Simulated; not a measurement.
# Sr2Ti2O6, PBE: a self-consistent calculation at fixed positions

Program: an electronic-structure code (development build), plane waves with its own PAW datasets. The cell matches entry 7212245 of the Crystallography Open Database, at 0.995 times its volume per atom.

## Input

Lengths are in Å, energies in eV and positions fractional. Keys for the starting density, mixing and convergence are left out.

```yaml
crystal:
  lattice:
    - [3.89800474, 3.89800474, 0.0]
    - [3.89800474, -3.89800474, 0.0]
    - [0.0, 0.0, 3.89800474]
  atoms:
    - { symbol: Sr, position: [0.0, 0.0, 0.0] }
    - { symbol: Sr, position: [0.5, 0.5, 0.0] }
    - { symbol: Ti, position: [0.0, 0.5, 0.5] }
    - { symbol: Ti, position: [0.5, 0.0, 0.5] }
    - { symbol: O, position: [0.25, 0.75, 0.5] }
    - { symbol: O, position: [0.75, 0.25, 0.5] }
    - { symbol: O, position: [0.25, 0.25, 0.5] }
    - { symbol: O, position: [0.75, 0.75, 0.5] }
    - { symbol: O, position: [0.0, 0.5, 0.0] }
    - { symbol: O, position: [0.5, 0.0, 0.0] }
kpoints:
  mp_grid: { grid: [3, 3, 5], shift: [0.5, 0.5, 0.5] }
magnetization:
  spin_polarized: false
scf:
  occupations: { method: fermi_dirac, width: 0.0541 }
hamiltonian:
  pseudopotentials: { kind: paw }
  xc: pbe
basis:
  ecutwfc: 420
```

## Result

- Free energy: -15508.9271 eV per cell, -1550.8927 eV per atom (its zero depends on the PAW datasets)
- Energy extrapolated to zero smearing: -15508.9271 eV per cell
- Valence electrons: 80
- k-points at the start of the run: 9
- Spin: not polarised

Electrons near each atom are the smooth valence density's integral over a sphere (radii in Å: Sr 1.40, Ti 1.40, O 0.95). The spheres may overlap, only waves up to 11 Å⁻¹ are summed, and the values aren't ionic charges.

| Atom | Electrons |
|---|---|
| Sr 1 | 8.07 |
| Sr 2 | 8.07 |
| Ti 3 | 12.11 |
| Ti 4 | 12.11 |
| O 5 | 5.74 |
| O 6 | 5.74 |
| O 7 | 5.74 |
| O 8 | 5.74 |
| O 9 | 5.74 |
| O 10 | 5.74 |

Long-wave Fourier components of the smooth valence density, as its integral over the cell times exp(-iG·r), in electrons:

| h k l | d, Å | Re | Im |
|---|---|---|---|
| 1 -1 0 | 3.898 | -15.2 | 0.00 |
| 0 0 1 | 3.898 | -15.2 | 0.00 |
| 1 1 0 | 3.898 | -15.2 | 0.00 |
| 0 2 0 | 2.756 | 13.2 | 0.00 |
| 1 -1 1 | 2.756 | 13.2 | 0.00 |
| 1 -1 -1 | 2.756 | 13.2 | 0.00 |
| 1 1 1 | 2.756 | 13.2 | 0.00 |
| 1 1 -1 | 2.756 | 13.2 | 0.00 |
| 2 0 0 | 2.756 | 13.2 | 0.00 |
| 0 2 1 | 2.251 | 16.2 | 0.00 |
| 0 2 -1 | 2.251 | 16.2 | 0.00 |
| 2 0 1 | 2.251 | 16.2 | 0.00 |
| 2 0 -1 | 2.251 | 16.2 | 0.00 |
| 2 -2 0 | 1.949 | 31.1 | 0.00 |

This state isn't known to be the ground state.
